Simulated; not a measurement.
# MnIr3, r2SCAN: a self-consistent calculation at fixed positions

Program: an electronic-structure code (development build), plane waves with its own PAW datasets. The cell is a known structure type with other elements put in, then strained and with its atoms displaced. It was generated, and needn't be a real material.

## Input

Lengths are in Å, energies in eV and positions fractional. Keys for the starting density, mixing and convergence are left out.

```yaml
crystal:
  lattice:
    - [3.88455, -0.045975, 0.002635]
    - [-0.045975, 3.822429, 0.042273]
    - [0.002635, 0.042273, 3.881182]
  atoms:
    - { symbol: Mn, position: [0.983554, 0.991467, 0.012325] }
    - { symbol: Ir, position: [0.006658, 0.514257, 0.474173] }
    - { symbol: Ir, position: [0.524064, 0.015667, 0.459718] }
    - { symbol: Ir, position: [0.491945, 0.475178, 0.989217] }
kpoints:
  mp_grid: { grid: [5, 5, 5], shift: [0.0, 0.0, 0.0] }
magnetization:
  spin_polarized: false
scf:
  occupations: { method: tetrahedron }
  lower_state_search: "off"
hamiltonian:
  pseudopotentials: { kind: paw }
  xc: r2scan
basis:
  ecutwfc: 500
```

## Result

- Free energy: -39749.4979 eV per cell, -9937.3745 eV per atom (its zero depends on the PAW datasets)
- Valence electrons: 66
- k-points at the start of the run: 63
- Spin: not polarised

Electrons near each atom are the smooth valence density's integral over a sphere (radii in Å: Mn 1.40, Ir 1.40). The spheres may overlap, only waves up to 11 Å⁻¹ are summed, and the values aren't ionic charges.

| Atom | Electrons |
|---|---|
| Mn 1 | 14.75 |
| Ir 2 | 16.10 |
| Ir 3 | 16.15 |
| Ir 4 | 16.12 |

Long-wave Fourier components of the smooth valence density, as its integral over the cell times exp(-iG·r), in electrons:

| h k l | d, Å | Re | Im |
|---|---|---|---|
| 1 0 0 | 3.884 | -0.21 | 1.95 |
| 0 0 1 | 3.881 | 0.19 | -5.14 |
| 0 1 0 | 3.821 | -0.14 | -1.35 |
| 1 -1 0 | 2.757 | 0.69 | -0.42 |
| 0 1 1 | 2.753 | 1.05 | -3.01 |
| 1 0 1 | 2.748 | 0.82 | -0.99 |
| 1 0 -1 | 2.743 | 0.04 | 0.20 |
| 0 1 -1 | 2.693 | 1.02 | 1.34 |
| 1 1 0 | 2.692 | 0.86 | 6.71 |
| 1 -1 -1 | 2.263 | 28.7 | -3.02 |
| 1 -1 1 | 2.232 | 28.4 | 2.29 |
| 1 1 1 | 2.229 | 28.3 | 2.73 |
| 1 1 -1 | 2.195 | 26.6 | -2.30 |
| 2 0 0 | 1.942 | 22.8 | -0.02 |

This state isn't known to be the ground state.
